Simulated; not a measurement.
# Tm2I6, PBEsol: a self-consistent calculation at fixed positions

Program: an electronic-structure code (development build), plane waves with its own PAW datasets. The cell is a known structure type with other elements put in, at an estimated volume. It was generated, and needn't be a real material.

## Input

Lengths are in Å, energies in eV and positions fractional. Keys for the starting density, mixing and convergence are left out.

```yaml
crystal:
  lattice:
    - [4.548126, 0.0, 0.0]
    - [2.274063, -13.409722, 0.0]
    - [0.0, 0.0, -4.557283]
  atoms:
    - { symbol: Tm, position: [0.17038, 0.65924, 0.75] }
    - { symbol: Tm, position: [0.82962, 0.34076, 0.25] }
    - { symbol: I, position: [0.29432, 0.41136, 0.75] }
    - { symbol: I, position: [0.70568, 0.58864, 0.25] }
    - { symbol: I, position: [0.42792, 0.14416, 0.25] }
    - { symbol: I, position: [0.57208, 0.85584, 0.75] }
    - { symbol: I, position: [0.07205, 0.8559, 0.25] }
    - { symbol: I, position: [0.92795, 0.1441, 0.75] }
kpoints:
  mp_grid: { grid: [4, 2, 4], shift: [0.0, 0.0, 0.0] }
magnetization:
  spin_polarized: false
scf:
  occupations: { method: methfessel_paxton, width: 0.0304 }
  lower_state_search: "off"
hamiltonian:
  pseudopotentials: { kind: paw }
  xc: pbesol
basis:
  ecutwfc: 420
```

## Result

- Free energy: -70190.5136 eV per cell, -8773.8142 eV per atom (its zero depends on the PAW datasets)
- Energy extrapolated to zero smearing: -70190.5141 eV per cell
- Valence electrons: 148
- k-points at the start of the run: 18
- Spin: not polarised

Electrons near each atom are the smooth valence density's integral over a sphere (radii in Å: Tm 1.40, I 1.40). The spheres may overlap, only waves up to 11 Å⁻¹ are summed, and the values aren't ionic charges.

| Atom | Electrons |
|---|---|
| Tm 1 | 20.81 |
| Tm 2 | 20.81 |
| I 3 | 15.11 |
| I 4 | 15.11 |
| I 5 | 15.03 |
| I 6 | 15.03 |
| I 7 | 15.04 |
| I 8 | 15.04 |

Long-wave Fourier components of the smooth valence density, as the integral over the cell of the density times exp(-iG·r), in electrons:

| h k l | d, Å | Re | Im |
|---|---|---|---|
| 0 1 0 | 13.410 | -11.3 | 0.00 |
| 0 2 0 | 6.705 | -18.5 | 0.00 |
| 1 0 0 | 4.484 | 10.8 | 0.00 |
| 1 1 0 | 4.484 | 10.8 | 0.00 |
| 0 3 0 | 4.470 | -8.17 | 0.00 |
| 0 1 1 | 4.315 | -17.6 | 0.00 |
| 0 1 -1 | 4.315 | 17.6 | 0.00 |
| 1 2 0 | 4.054 | -17.7 | 0.00 |
| 1 -1 0 | 4.054 | -17.7 | 0.00 |
| 0 2 1 | 3.769 | 10.7 | 0.00 |
| 0 2 -1 | 3.769 | -10.7 | 0.00 |
| 1 3 0 | 3.469 | -1.90 | 0.00 |
| 1 -2 0 | 3.469 | -1.90 | 0.00 |
| 0 4 0 | 3.352 | -74.2 | 0.00 |

This state isn't known to be the ground state. Spin polarisation was switched off, and a magnetic state may lie much lower.
